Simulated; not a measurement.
# Be3F6, r2SCAN: a self-consistent calculation at fixed positions

Program: an electronic-structure code (development build), plane waves with its own PAW datasets. The cell is a crystal's, with a point defect. It was generated, and needn't be a real material.

## Input

Lengths are in Å, energies in eV and positions fractional. Keys for the starting density, mixing and convergence are left out.

```yaml
crystal:
  lattice:
    - [4.731214, 0.021381, 0.043769]
    - [-2.34709, 4.026578, 0.002672]
    - [0.048409, 0.031362, 5.338712]
  atoms:
    - { symbol: Be, position: [0.469075, 0.974252, 0.33615] }
    - { symbol: Be, position: [0.01053, 0.480856, 0.653991] }
    - { symbol: F, position: [0.550889, 0.548309, 0.024029] }
    - { symbol: F, position: [0.405304, 0.204084, 0.230894] }
    - { symbol: F, position: [0.738363, 0.163916, 0.533267] }
    - { symbol: F, position: [0.818112, 0.544743, 0.872604] }
    - { symbol: F, position: [0.282125, 0.418351, 0.808394] }
    - { symbol: Be, position: [0.133167, 0.726907, 0.429387] }
    - { symbol: F, position: [0.593037, 0.83939, 0.137793] }
kpoints:
  mp_grid: { grid: [5, 5, 4], shift: [0.5, 0.0, 0.0] }
magnetization:
  spin_polarized: false
scf:
  occupations: { method: fermi_dirac }
  lower_state_search: "off"
hamiltonian:
  pseudopotentials: { kind: paw }
  xc: r2scan
basis:
  ecutwfc: 500
```

## Result

- Free energy: -5120.0579 eV per cell, -568.8953 eV per atom (its zero depends on the PAW datasets)
- Energy extrapolated to zero smearing: -5120.0515 eV per cell
- Valence electrons: 48
- k-points at the start of the run: 51
- Spin: not polarised

Electrons near each atom are the smooth valence density's integral over a sphere (radii in Å: Be 1.31, F 0.96). The spheres may overlap, only waves up to 11 Å⁻¹ are summed, and the values aren't ionic charges.

| Atom | Electrons |
|---|---|
| Be 1 | 6.55 |
| Be 2 | 4.42 |
| F 3 | 6.94 |
| F 4 | 6.84 |
| F 5 | 6.83 |
| F 6 | 6.84 |
| F 7 | 6.80 |
| Be 8 | 1.97 |
| F 9 | 6.89 |

Long-wave Fourier components of the smooth valence density, as its integral over the cell times exp(-iG·r), in electrons:

| h k l | d, Å | Re | Im |
|---|---|---|---|
| 0 0 1 | 5.338 | 9.22 | -0.54 |
| 1 0 0 | 4.098 | -14.4 | 6.22 |
| 1 -1 0 | 4.066 | 2.94 | 1.25 |
| 0 1 0 | 4.037 | -8.84 | -4.72 |
| 1 0 1 | 3.285 | -7.76 | 10.6 |
| 1 -1 1 | 3.250 | 10.7 | -2.29 |
| 0 1 1 | 3.238 | -9.96 | -3.84 |
| 1 -1 -1 | 3.219 | 14.4 | -1.28 |
| 1 0 -1 | 3.217 | -6.74 | -10.5 |
| 0 1 -1 | 3.202 | -12.3 | 20.2 |
| 0 0 2 | 2.669 | -0.38 | -1.02 |
| 2 -1 0 | 2.365 | -5.64 | -9.59 |
| 1 1 0 | 2.348 | -5.16 | 2.06 |
| 1 -2 0 | 2.330 | -4.59 | 1.94 |

This state isn't known to be the ground state.
